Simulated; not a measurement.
# Lu2S2Cs2, a composed functional: a self-consistent calculation at fixed positions

Program: an electronic-structure code (development build), plane waves with its own PAW datasets. The cell is a known structure type with other elements put in, at an estimated volume. It was generated, and needn't be a real material.

## Input

Lengths are in Å, energies in eV and positions fractional. Keys for the starting density, mixing and convergence are left out.

```yaml
crystal:
  lattice:
    - [4.721344, 0.0, 0.0]
    - [0.0, 4.721344, 0.0]
    - [0.0, 0.0, 7.74262]
  atoms:
    - { symbol: Lu, position: [0.0, 0.0, 0.0] }
    - { symbol: Lu, position: [0.5, 0.5, 0.0] }
    - { symbol: S, position: [0.0, 0.5, 0.1798] }
    - { symbol: S, position: [0.5, 0.0, 0.8202] }
    - { symbol: Cs, position: [0.0, 0.5, 0.6576] }
    - { symbol: Cs, position: [0.5, 0.0, 0.3424] }
kpoints:
  mp_grid: { grid: [4, 4, 3], shift: [0.5, 0.5, 0.0] }
magnetization:
  spin_polarized: false
scf:
  occupations: { method: gaussian, width: 0.0259 }
  lower_state_search: "off"
hamiltonian:
  pseudopotentials: { kind: paw }
  xc: { exchange: b88, correlation: none }
basis:
  ecutwfc: 420
```

## Result

- Free energy: -42307.8365 eV per cell, -7051.3061 eV per atom (its zero depends on the PAW datasets)
- Energy extrapolated to zero smearing: -42307.8334 eV per cell
- Valence electrons: 80
- k-points at the start of the run: 6
- Spin: not polarised

Electrons near each atom are the smooth valence density's integral over a sphere (radii in Å: Lu 1.40, S 1.32, Cs 1.40). The spheres may overlap, only waves up to 11 Å⁻¹ are summed, and the values aren't ionic charges.

| Atom | Electrons |
|---|---|
| Lu 1 | 23.06 |
| Lu 2 | 23.06 |
| S 3 | 5.41 |
| S 4 | 5.41 |
| Cs 5 | 6.73 |
| Cs 6 | 6.73 |

Long-wave Fourier components of the smooth valence density, as its integral over the cell times exp(-iG·r), in electrons:

| h k l | d, Å | Re | Im |
|---|---|---|---|
| 0 0 1 | 7.743 | 43.1 | 0.00 |
| 0 1 1 | 4.031 | 0.00 | -0.76 |
| 0 1 -1 | 4.031 | 0.00 | 0.76 |
| 1 0 1 | 4.031 | 0.00 | 0.76 |
| 1 0 -1 | 4.031 | 0.00 | -0.76 |
| 0 0 2 | 3.871 | 30.8 | 0.00 |
| 1 1 0 | 3.338 | 22.9 | 0.00 |
| 1 -1 0 | 3.338 | 22.9 | 0.00 |
| 1 1 1 | 3.066 | 35.9 | 0.00 |
| 1 1 -1 | 3.066 | 35.9 | 0.00 |
| 1 -1 1 | 3.066 | 35.9 | 0.00 |
| 1 -1 -1 | 3.066 | 35.9 | 0.00 |
| 0 1 2 | 2.994 | 0.00 | 9.52 |
| 0 1 -2 | 2.994 | 0.00 | -9.52 |

This state isn't known to be the ground state.
